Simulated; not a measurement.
# I2O2La2Ni, PBE +U with spin-orbit coupling: a self-consistent calculation at fixed positions

Program: an electronic-structure code (development build), plane waves with its own PAW datasets. The cell is a crystal's, with a point defect. It was generated, and needn't be a real material.

## Input

Lengths are in Å, energies in eV and positions fractional. Keys for the starting density, mixing and convergence are left out.

```yaml
crystal:
  lattice:
    - [4.445513, 0.036852, 0.026709]
    - [0.036852, 4.561436, -0.046646]
    - [0.044623, -0.077933, 7.549127]
  atoms:
    - { symbol: I, position: [0.936717, 0.461299, 0.6244] }
    - { symbol: I, position: [0.429962, 0.011891, 0.348285] }
    - { symbol: O, position: [0.004431, 0.013496, 0.999103] }
    - { symbol: O, position: [0.49887, 0.50589, 0.028189] }
    - { symbol: La, position: [0.042038, 0.543622, 0.196404] }
    - { symbol: La, position: [0.506215, 0.966973, 0.835919] }
    - { symbol: Ni, position: [0.502708, 0.461322, 0.499357], spin: 2, spin_axis: [0.00591, -0.01032, 0.99993] }
kpoints:
  mp_grid: { grid: [4, 4, 3], shift: [0.5, 0.5, 0.0] }
magnetization:
  noncollinear: true
  spin_orbit: true
scf:
  occupations: { method: fermi_dirac }
hamiltonian:
  pseudopotentials: { kind: paw_fr }
  xc: pbe
  hubbard:
    projectors: all-electron-ortho-atomic
    sites: [{ species: Ni, l: d, u_eff: 2.31 }]
total_charge: -2
basis:
  ecutwfc: 420
```

## Result

- Free energy: -34497.7136 eV per cell, -4928.2448 eV per atom (its zero depends on the PAW datasets)
- Energy extrapolated to zero smearing: -34497.6484 eV per cell
- Valence electrons: 88
- k-points at the start of the run: 48
- Spin: spinor wavefunctions, with every site's spin moment under 0.01 μB

Electrons near each atom are the smooth valence density's integral over a sphere (radii in Å: I 1.40, O 0.95, La 1.40, Ni 1.38). The spheres may overlap, only waves up to 11 Å⁻¹ are summed, and the values aren't ionic charges.

| Atom | Electrons |
|---|---|
| I 1 | 15.53 |
| I 2 | 15.42 |
| O 3 | 5.61 |
| O 4 | 5.62 |
| La 5 | 8.40 |
| La 6 | 8.30 |
| Ni 7 | 18.42 |

Eigenvalues of the Hubbard occupation matrices (spin and orbital together):

- Ni 7 3d: 0.89 0.89 0.91 0.91 0.94 0.94 0.95 0.95 0.95 0.95

Long-wave Fourier components of the smooth valence density, as its integral over the cell times exp(-iG·r), in electrons:

| h k l | d, Å | Re | Im |
|---|---|---|---|
| 0 0 1 | 7.548 | -17.9 | -3.60 |
| 0 1 0 | 4.560 | -15.1 | -5.01 |
| 1 0 0 | 4.445 | -15.9 | -1.93 |
| 0 1 -1 | 3.939 | 15.5 | 14.3 |
| 0 1 1 | 3.868 | 19.1 | 0.01 |
| 1 0 1 | 3.851 | 3.40 | 6.52 |
| 1 0 -1 | 3.810 | 21.7 | -8.81 |
| 0 0 2 | 3.774 | 14.0 | -0.81 |
| 1 1 0 | 3.210 | -3.44 | -6.12 |
| 1 -1 0 | 3.157 | -5.16 | -8.93 |
| 1 1 -1 | 2.960 | -0.17 | 1.94 |
| 1 1 1 | 2.947 | 7.31 | 3.89 |
| 0 1 -2 | 2.937 | -13.4 | -30.7 |
| 1 -1 1 | 2.937 | 0.77 | 8.15 |

This state isn't known to be the ground state.
